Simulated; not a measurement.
# RbBr, r2SCAN: a self-consistent calculation at fixed positions

Program: an electronic-structure code (development build), plane waves with its own PAW datasets. The cell is a known structure type with other elements put in, at an estimated volume. It was generated, and needn't be a real material.

## Input

Lengths are in Å, energies in eV and positions fractional. Keys for the starting density, mixing and convergence are left out.

```yaml
crystal:
  lattice:
    - [0.0, 3.361051, 3.361051]
    - [3.361051, 0.0, 3.361051]
    - [3.361051, 3.361051, 0.0]
  atoms:
    - { symbol: Rb, position: [0.0, 0.0, 0.0] }
    - { symbol: Br, position: [0.5, 0.5, 0.5] }
kpoints:
  mp_grid: { grid: [5, 5, 5], shift: [0.0, 0.0, 0.0] }
magnetization:
  spin_polarized: false
scf:
  occupations: { method: fermi_dirac }
  lower_state_search: "off"
hamiltonian:
  pseudopotentials: { kind: paw }
  xc: r2scan
basis:
  ecutwfc: 500
```

## Result

- Free energy: -6074.8010 eV per cell, -3037.4005 eV per atom (its zero depends on the PAW datasets)
- Energy extrapolated to zero smearing: -6074.8010 eV per cell
- Valence electrons: 16
- k-points at the start of the run: 10
- Spin: not polarised

Electrons near each atom are the smooth valence density's integral over a sphere (radii in Å: Rb 1.40, Br 1.40). The spheres may overlap, only waves up to 11 Å⁻¹ are summed, and the values aren't ionic charges.

| Atom | Electrons |
|---|---|
| Rb 1 | 7.47 |
| Br 2 | 6.14 |

Long-wave Fourier components of the smooth valence density, as its integral over the cell times exp(-iG·r), in electrons:

| h k l | d, Å | Re | Im |
|---|---|---|---|
| 0 0 1 | 3.881 | 1.20 | 0.00 |
| 0 1 0 | 3.881 | 1.20 | 0.00 |
| 1 0 0 | 3.881 | 1.20 | 0.00 |
| 1 1 1 | 3.881 | 1.20 | 0.00 |
| 0 1 1 | 3.361 | 8.32 | 0.00 |
| 1 0 1 | 3.361 | 8.32 | 0.00 |
| 1 1 0 | 3.361 | 8.32 | 0.00 |
| 0 1 -1 | 2.377 | 4.43 | 0.00 |
| 1 0 -1 | 2.377 | 4.43 | 0.00 |
| 1 1 2 | 2.377 | 4.43 | 0.00 |
| 1 2 1 | 2.377 | 4.43 | 0.00 |
| 1 -1 0 | 2.377 | 4.43 | 0.00 |
| 2 1 1 | 2.377 | 4.43 | 0.00 |
| 0 1 2 | 2.027 | 1.15 | 0.00 |

This state isn't known to be the ground state.
